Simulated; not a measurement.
# Co4C4O12, PBE +U: a self-consistent calculation at fixed positions

Program: an electronic-structure code (development build), plane waves with its own PAW datasets. The cell is a known structure type with other elements put in, at an estimated volume. It was generated, and needn't be a real material.

## Input

Lengths are in Å, energies in eV and positions fractional. Keys for the starting density, mixing and convergence are left out.

```yaml
crystal:
  lattice:
    - [8.99733915, 0.0, 0.0]
    - [-2.24933479, 3.89596373, 0.0]
    - [-2.24933479, 1.29865088, 4.86040401]
  atoms:
    - { symbol: Co, position: [0.0, 0.0, 0.0], spin: 3.0 }
    - { symbol: Co, position: [0.5, 0.0, 0.0], spin: 3.0 }
    - { symbol: Co, position: [0.25, 0.5, 0.5], spin: -3.0 }
    - { symbol: Co, position: [0.75, 0.5, 0.5], spin: -3.0 }
    - { symbol: C, position: [0.125, 0.75, 0.75] }
    - { symbol: C, position: [0.625, 0.75, 0.75] }
    - { symbol: C, position: [0.375, 0.25, 0.25] }
    - { symbol: C, position: [0.875, 0.25, 0.25] }
    - { symbol: O, position: [0.2645, 0.75, 0.75] }
    - { symbol: O, position: [0.7645, 0.75, 0.75] }
    - { symbol: O, position: [0.125, 0.029, 0.75] }
    - { symbol: O, position: [0.625, 0.029, 0.75] }
    - { symbol: O, position: [0.4855, 0.471, 0.75] }
    - { symbol: O, position: [0.9855, 0.471, 0.75] }
    - { symbol: O, position: [0.2355, 0.25, 0.25] }
    - { symbol: O, position: [0.7355, 0.25, 0.25] }
    - { symbol: O, position: [0.375, 0.971, 0.25] }
    - { symbol: O, position: [0.875, 0.971, 0.25] }
    - { symbol: O, position: [0.0145, 0.529, 0.25] }
    - { symbol: O, position: [0.5145, 0.529, 0.25] }
kpoints:
  mp_grid: { grid: [3, 5, 4], shift: [0.0, 0.5, 0.0] }
magnetization:
  spin_polarized: true
scf:
  occupations: { method: fermi_dirac, width: 0.1248 }
hamiltonian:
  pseudopotentials: { kind: paw }
  xc: pbe
  hubbard:
    projectors: all-electron-ortho-atomic
    sites: [{ species: Co, l: d, u: 2.52, j: 0.48 }]
basis:
  ecutwfc: 420
```

## Result

- Free energy: -28307.2484 eV per cell, -1415.3624 eV per atom (its zero depends on the PAW datasets)
- Energy extrapolated to zero smearing: -28307.2480 eV per cell
- Valence electrons: 156
- k-points at the start of the run: 31
- Spin: collinear
- Total spin moment of the cell: about 0.0 μB

Electrons near each atom are the smooth valence density's integral over a sphere (radii in Å: Co 1.39, C 1.06, O 0.95). The spheres may overlap, only waves up to 11 Å⁻¹ are summed, and the values aren't ionic charges. The spin moments are the program's own, from other spheres that don't overlap.

| Atom | Electrons | Spin moment, μB |
|---|---|---|
| Co 1 | 16.73 | 2.51 |
| Co 2 | 16.73 | 2.51 |
| Co 3 | 16.73 | -2.51 |
| Co 4 | 16.73 | -2.51 |
| C 5 | 6.37 | 0.00 |
| C 6 | 6.37 | 0.00 |
| C 7 | 6.37 | 0.00 |
| C 8 | 6.37 | 0.00 |
| O 9 | 6.08 | 0.00 |
| O 10 | 6.08 | 0.00 |
| O 11 | 6.08 | 0.00 |
| O 12 | 6.08 | 0.00 |
| O 13 | 6.08 | 0.00 |
| O 14 | 6.08 | 0.00 |
| O 15 | 6.08 | 0.00 |
| O 16 | 6.08 | 0.00 |
| O 17 | 6.08 | 0.00 |
| O 18 | 6.08 | 0.00 |
| O 19 | 6.08 | 0.00 |
| O 20 | 6.08 | 0.00 |

Long-wave Fourier components of the smooth valence density, as its integral over the cell times exp(-iG·r), in electrons:

| h k l | d, Å | Re | Im |
|---|---|---|---|
| 2 -1 0 | 3.436 | 31.5 | 0.00 |
| 2 0 -1 | 3.436 | 31.5 | 0.00 |
| 0 1 1 | 3.436 | 31.5 | 0.00 |
| 0 1 -1 | 2.662 | 64.3 | 0.00 |
| 2 -1 -2 | 2.662 | 64.3 | 0.00 |
| 2 0 1 | 2.662 | 64.3 | 0.00 |
| 0 0 2 | 2.430 | -7.59 | 0.00 |
| 2 -2 -1 | 2.249 | 29.0 | 0.00 |
| 2 1 0 | 2.249 | 29.0 | 0.00 |
| 4 -1 -1 | 2.249 | 29.0 | 0.00 |
| 2 -2 0 | 2.041 | 29.1 | 0.00 |
| 2 1 -1 | 2.041 | -29.1 | 0.00 |
| 2 -2 -2 | 2.041 | -29.1 | 0.00 |
| 2 1 1 | 2.041 | 29.1 | 0.00 |

This state isn't known to be the ground state.
